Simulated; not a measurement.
# Dy2Bi4, PBE: a self-consistent calculation at fixed positions

Program: an electronic-structure code (development build), plane waves with its own PAW datasets. The cell is a known structure type with other elements put in, then strained and with its atoms displaced. It was generated, and needn't be a real material.

## Input

Lengths are in Å, energies in eV and positions fractional. Keys for the starting density, mixing and convergence are left out.

```yaml
crystal:
  lattice:
    - [-0.011346, 4.383694, 4.272942]
    - [4.446883, 0.072961, 4.188635]
    - [4.618278, 4.470782, -0.098434]
  atoms:
    - { symbol: Dy, position: [0.027057, 0.905059, 0.024359] }
    - { symbol: Dy, position: [0.228469, 0.257735, 0.254587] }
    - { symbol: Bi, position: [0.623765, 0.60833, 0.658073] }
    - { symbol: Bi, position: [0.089819, 0.598888, 0.651227] }
    - { symbol: Bi, position: [0.64537, 0.651117, 0.089063] }
    - { symbol: Bi, position: [0.660607, 0.097264, 0.63728] }
kpoints:
  mp_grid: { grid: [4, 4, 4], shift: [0.0, 0.5, 0.5] }
magnetization:
  spin_polarized: false
scf:
  occupations: { method: fermi_dirac, width: 0.0921 }
  lower_state_search: "off"
hamiltonian:
  pseudopotentials: { kind: paw }
  xc: pbe
basis:
  ecutwfc: 420
```

## Result

- Free energy: -70788.9530 eV per cell, -11798.1588 eV per atom (its zero depends on the PAW datasets)
- Energy extrapolated to zero smearing: -70788.2393 eV per cell
- Valence electrons: 100
- k-points at the start of the run: 32
- Spin: not polarised

Electrons near each atom are the smooth valence density's integral over a sphere (radii in Å: Dy 1.40, Bi 1.40). The spheres may overlap, only waves up to 11 Å⁻¹ are summed, and the values aren't ionic charges.

| Atom | Electrons |
|---|---|
| Dy 1 | 17.92 |
| Dy 2 | 17.88 |
| Bi 3 | 13.02 |
| Bi 4 | 13.05 |
| Bi 5 | 13.07 |
| Bi 6 | 13.04 |

Long-wave Fourier components of the smooth valence density, as its integral over the cell times exp(-iG·r), in electrons:

| h k l | d, Å | Re | Im |
|---|---|---|---|
| 0 0 1 | 5.214 | 4.99 | 3.00 |
| 1 0 0 | 5.083 | 6.70 | 1.91 |
| 1 1 1 | 5.061 | -0.35 | 3.73 |
| 0 1 0 | 4.956 | -2.94 | 9.67 |
| 0 1 1 | 4.533 | -4.35 | 8.08 |
| 1 0 1 | 4.389 | -7.69 | -6.03 |
| 1 1 0 | 4.277 | -6.64 | 4.80 |
| 1 1 2 | 3.211 | 26.8 | 1.99 |
| 1 0 -1 | 3.177 | 27.0 | 2.25 |
| 1 -1 0 | 3.098 | 22.6 | -4.39 |
| 0 1 -1 | 3.066 | 22.2 | 14.7 |
| 2 1 1 | 3.060 | 25.5 | -3.23 |
| 1 2 1 | 3.049 | 20.2 | 10.7 |
| 0 1 2 | 2.772 | 23.6 | 24.0 |

This state isn't known to be the ground state.
